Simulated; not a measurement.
# Sr2F2Bi2S4Os2Nd2, a composed functional: a self-consistent calculation at fixed positions

Program: an electronic-structure code (development build), plane waves with its own PAW datasets. The cell is a stack of two films. It was generated, and needn't be a real material.

## Input

Lengths are in Å, energies in eV and positions fractional. Keys for the starting density, mixing and convergence are left out.

```yaml
crystal:
  lattice:
    - [3.952859, -0.031981, -0.017403]
    - [0.031981, -3.950933, 0.002064]
    - [-0.104476, -0.012389, 22.932445]
  atoms:
    - { symbol: Sr, position: [0.561461, 0.708727, 0.411667] }
    - { symbol: Sr, position: [0.161186, 0.179806, 0.286104] }
    - { symbol: F, position: [0.589739, 0.192256, 0.343568] }
    - { symbol: F, position: [0.14594, 0.640355, 0.346536] }
    - { symbol: Bi, position: [0.625021, 0.681887, 0.089287] }
    - { symbol: Bi, position: [0.086137, 0.146066, 0.59414] }
    - { symbol: S, position: [0.71227, 0.646739, 0.611583] }
    - { symbol: S, position: [0.141221, 0.157275, 0.077274] }
    - { symbol: S, position: [0.627951, 0.567113, 0.215141] }
    - { symbol: S, position: [0.199117, 0.219713, 0.473738] }
    - { symbol: Os, position: [0.238512, 0.975893, 0.748103] }
    - { symbol: Os, position: [0.256984, 0.858387, 0.891475] }
    - { symbol: Nd, position: [0.75083, 0.343487, 0.810456] }
    - { symbol: Nd, position: [0.748897, 0.444653, 0.952511] }
kpoints:
  mp_grid: { grid: [5, 5, 1], shift: [0.0, 0.0, 0.0] }
magnetization:
  spin_polarized: false
scf:
  occupations: { method: fermi_dirac }
  lower_state_search: standard
hamiltonian:
  pseudopotentials: { kind: paw }
  xc: { exchange: r2scan, correlation: pbesol }
basis:
  ecutwfc: 500
```

## Result

- Free energy: -74766.2034 eV per cell, -5340.4431 eV per atom (its zero depends on the PAW datasets)
- Energy extrapolated to zero smearing: -74765.8441 eV per cell
- Valence electrons: 148
- k-points at the start of the run: 13
- Spin: not polarised

Electrons near each atom are the smooth valence density's integral over a sphere (radii in Å: Sr 1.40, F 0.96, Bi 1.40, S 1.32, Os 1.40, Nd 1.40). The spheres may overlap, only waves up to 11 Å⁻¹ are summed, and the values aren't ionic charges.

| Atom | Electrons |
|---|---|
| Sr 1 | 8.10 |
| Sr 2 | 8.16 |
| F 3 | 6.81 |
| F 4 | 6.81 |
| Bi 5 | 12.63 |
| Bi 6 | 12.69 |
| S 7 | 5.39 |
| S 8 | 5.32 |
| S 9 | 5.19 |
| S 10 | 5.31 |
| Os 11 | 14.51 |
| Os 12 | 14.58 |
| Nd 13 | 11.54 |
| Nd 14 | 11.55 |

Long-wave Fourier components of the smooth valence density, as its integral over the cell times exp(-iG·r), in electrons:

| h k l | d, Å | Re | Im |
|---|---|---|---|
| 0 0 1 | 22.932 | 8.35 | 11.0 |
| 0 0 2 | 11.466 | -4.33 | 19.7 |
| 0 0 3 | 7.644 | 6.10 | -1.15 |
| 0 0 4 | 5.733 | -19.2 | -20.6 |
| 0 0 5 | 4.586 | -2.48 | 11.9 |
| 1 0 0 | 3.952 | -2.04 | -8.43 |
| 0 1 0 | 3.950 | 3.80 | -1.38 |
| 1 0 -1 | 3.901 | -15.3 | 0.99 |
| 0 1 1 | 3.894 | -4.82 | 26.2 |
| 0 1 -1 | 3.892 | -12.2 | -3.70 |
| 1 0 1 | 3.889 | 0.32 | 22.3 |
| 0 0 6 | 3.822 | -32.5 | 12.2 |
| 1 0 -2 | 3.747 | -7.79 | 16.2 |
| 0 1 2 | 3.736 | -11.1 | 3.25 |

This state isn't known to be the ground state.
